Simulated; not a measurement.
# AgLu, r2SCAN: a self-consistent calculation at fixed positions

Program: an electronic-structure code (development build), plane waves with its own PAW datasets. The cell is a known structure type with other elements put in, then strained and with its atoms displaced. It was generated, and needn't be a real material.

## Input

Lengths are in Å, energies in eV and positions fractional. Keys for the starting density, mixing and convergence are left out.

```yaml
crystal:
  lattice:
    - [3.66679, 0.025916, 0.034196]
    - [0.025916, 3.642485, 0.053092]
    - [0.034196, 0.053092, 3.690026]
  atoms:
    - { symbol: Ag, position: [0.42694, 0.545393, 0.583507] }
    - { symbol: Lu, position: [0.944785, 0.949913, 0.929266] }
kpoints:
  mp_grid: { grid: [5, 5, 5], shift: [0.5, 0.5, 0.5] }
magnetization:
  spin_polarized: false
scf:
  occupations: { method: fermi_dirac }
  lower_state_search: "off"
hamiltonian:
  pseudopotentials: { kind: paw }
  xc: r2scan
basis:
  ecutwfc: 500
```

## Result

- Free energy: -22347.6181 eV per cell, -11173.8091 eV per atom (its zero depends on the PAW datasets)
- Energy extrapolated to zero smearing: -22347.5903 eV per cell
- Valence electrons: 44
- k-points at the start of the run: 63
- Spin: not polarised

Electrons near each atom are the smooth valence density's integral over a sphere (radii in Å: Ag 1.40, Lu 1.40). The spheres may overlap, only waves up to 11 Å⁻¹ are summed, and the values aren't ionic charges.

| Atom | Electrons |
|---|---|
| Ag 1 | 18.20 |
| Lu 2 | 22.81 |

Long-wave Fourier components of the smooth valence density, as its integral over the cell times exp(-iG·r), in electrons:

| h k l | d, Å | Re | Im |
|---|---|---|---|
| 0 0 1 | 3.688 | 4.73 | 15.4 |
| 1 0 0 | 3.666 | 4.98 | 0.08 |
| 0 1 0 | 3.641 | 4.26 | 9.91 |
| 0 1 1 | 2.629 | 19.2 | 2.63 |
| 1 0 1 | 2.624 | 22.3 | 10.5 |
| 1 1 0 | 2.601 | 23.4 | 11.6 |
| 1 0 -1 | 2.577 | 21.6 | 7.72 |
| 1 -1 0 | 2.566 | 23.6 | 7.99 |
| 0 1 -1 | 2.555 | 26.0 | 0.61 |
| 1 1 1 | 2.160 | -2.42 | 15.3 |
| 1 -1 -1 | 2.114 | 9.65 | -13.8 |
| 1 -1 1 | 2.099 | 3.18 | 4.16 |
| 1 1 -1 | 2.093 | 6.20 | -2.80 |
| 0 0 2 | 1.844 | 10.9 | 2.53 |

This state isn't known to be the ground state.
